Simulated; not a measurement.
# Ni4Mn12N4, a composed functional: a self-consistent calculation at fixed positions

Program: an electronic-structure code (development build), plane waves with its own PAW datasets. The cell is disordered. It was generated, and needn't be a real material. It carries a charge of -2 e.

## Input

Lengths are in Å, energies in eV and positions fractional. Keys for the starting density, mixing and convergence are left out.

```yaml
crystal:
  lattice:
    - [6.616408, -0.234025, -1.084153]
    - [-0.251346, 7.165343, -0.251845]
    - [0.052411, 0.579015, 5.361611]
  atoms:
    - { symbol: Ni, position: [0.441303, 0.559695, 0.248641] }
    - { symbol: Ni, position: [0.084983, 0.678436, 0.422918] }
    - { symbol: Ni, position: [0.947099, 0.388017, 0.276273] }
    - { symbol: Ni, position: [0.339875, 0.623964, 0.799868] }
    - { symbol: Mn, position: [0.103735, 0.930721, 0.708568] }
    - { symbol: Mn, position: [0.796734, 0.066266, 0.832176] }
    - { symbol: Mn, position: [0.572996, 0.293707, 0.982632] }
    - { symbol: Mn, position: [0.201108, 0.107223, 0.107693] }
    - { symbol: Mn, position: [0.061811, 0.307526, 0.720525] }
    - { symbol: Mn, position: [0.998324, 0.60015, 0.916778] }
    - { symbol: Mn, position: [0.43079, 0.884347, 0.396278] }
    - { symbol: Mn, position: [0.36201, 0.180504, 0.581126] }
    - { symbol: Mn, position: [0.883947, 0.048831, 0.310371] }
    - { symbol: Mn, position: [0.694157, 0.359968, 0.558022] }
    - { symbol: Mn, position: [0.770241, 0.759218, 0.560694] }
    - { symbol: Mn, position: [0.46172, 0.933714, 0.934749] }
    - { symbol: "N", position: [0.203292, 0.790404, 0.114052] }
    - { symbol: "N", position: [0.684776, 0.577376, 0.975318] }
    - { symbol: "N", position: [0.961512, 0.859443, 0.061737] }
    - { symbol: "N", position: [0.265107, 0.458736, 0.506551] }
kpoints:
  mp_grid: { grid: [3, 3, 4], shift: [0.5, 0.0, 0.0] }
magnetization:
  spin_polarized: false
scf:
  occupations: { method: fermi_dirac, width: 0.0375 }
  lower_state_search: "off"
hamiltonian:
  pseudopotentials: { kind: paw }
  xc: { exchange: r2scan, correlation: pbe }
total_charge: -2
basis:
  ecutwfc: 500
```

## Result

- Free energy: -71705.3751 eV per cell, -3585.2688 eV per atom (its zero depends on the PAW datasets)
- Energy extrapolated to zero smearing: -71705.3039 eV per cell
- Valence electrons: 274
- k-points at the start of the run: 19
- Spin: not polarised

Electrons near each atom are the smooth valence density's integral over a sphere (radii in Å: Ni 1.38, Mn 1.40, N 1.02). The spheres may overlap, only waves up to 11 Å⁻¹ are summed, and the values aren't ionic charges.

| Atom | Electrons |
|---|---|
| Ni 1 | 17.64 |
| Ni 2 | 18.03 |
| Ni 3 | 17.73 |
| Ni 4 | 17.80 |
| Mn 5 | 14.86 |
| Mn 6 | 14.75 |
| Mn 7 | 14.48 |
| Mn 8 | 14.59 |
| Mn 9 | 14.74 |
| Mn 10 | 14.85 |
| Mn 11 | 14.64 |
| Mn 12 | 14.69 |
| Mn 13 | 14.57 |
| Mn 14 | 14.48 |
| Mn 15 | 14.48 |
| Mn 16 | 14.66 |
| N 17 | 4.88 |
| N 18 | 4.56 |
| N 19 | 4.82 |
| N 20 | 4.81 |

Long-wave Fourier components of the smooth valence density, as the integral over the cell of the density times exp(-iG·r), in electrons:

| h k l | d, Å | Re | Im |
|---|---|---|---|
| 0 1 0 | 7.145 | -2.23 | 6.04 |
| 1 0 0 | 6.618 | 15.0 | -18.0 |
| 0 0 1 | 5.317 | -8.58 | 9.88 |
| 1 -1 0 | 4.990 | -19.4 | 0.08 |
| 1 1 0 | 4.731 | 18.8 | -0.72 |
| 1 0 -1 | 4.489 | -10.8 | -1.25 |
| 0 1 1 | 4.401 | 10.5 | 4.26 |
| 0 1 -1 | 4.143 | 4.86 | -14.5 |
| 1 -1 -1 | 3.964 | -8.70 | -1.53 |
| 1 0 1 | 3.870 | -8.94 | -4.16 |
| 1 1 -1 | 3.657 | 24.5 | 2.72 |
| 0 2 0 | 3.573 | 5.89 | -8.80 |
| 1 1 1 | 3.424 | -5.95 | -7.54 |
| 1 -1 1 | 3.382 | 0.80 | 1.74 |

This state isn't known to be the ground state. Spin polarisation was switched off, and a magnetic state may lie much lower.
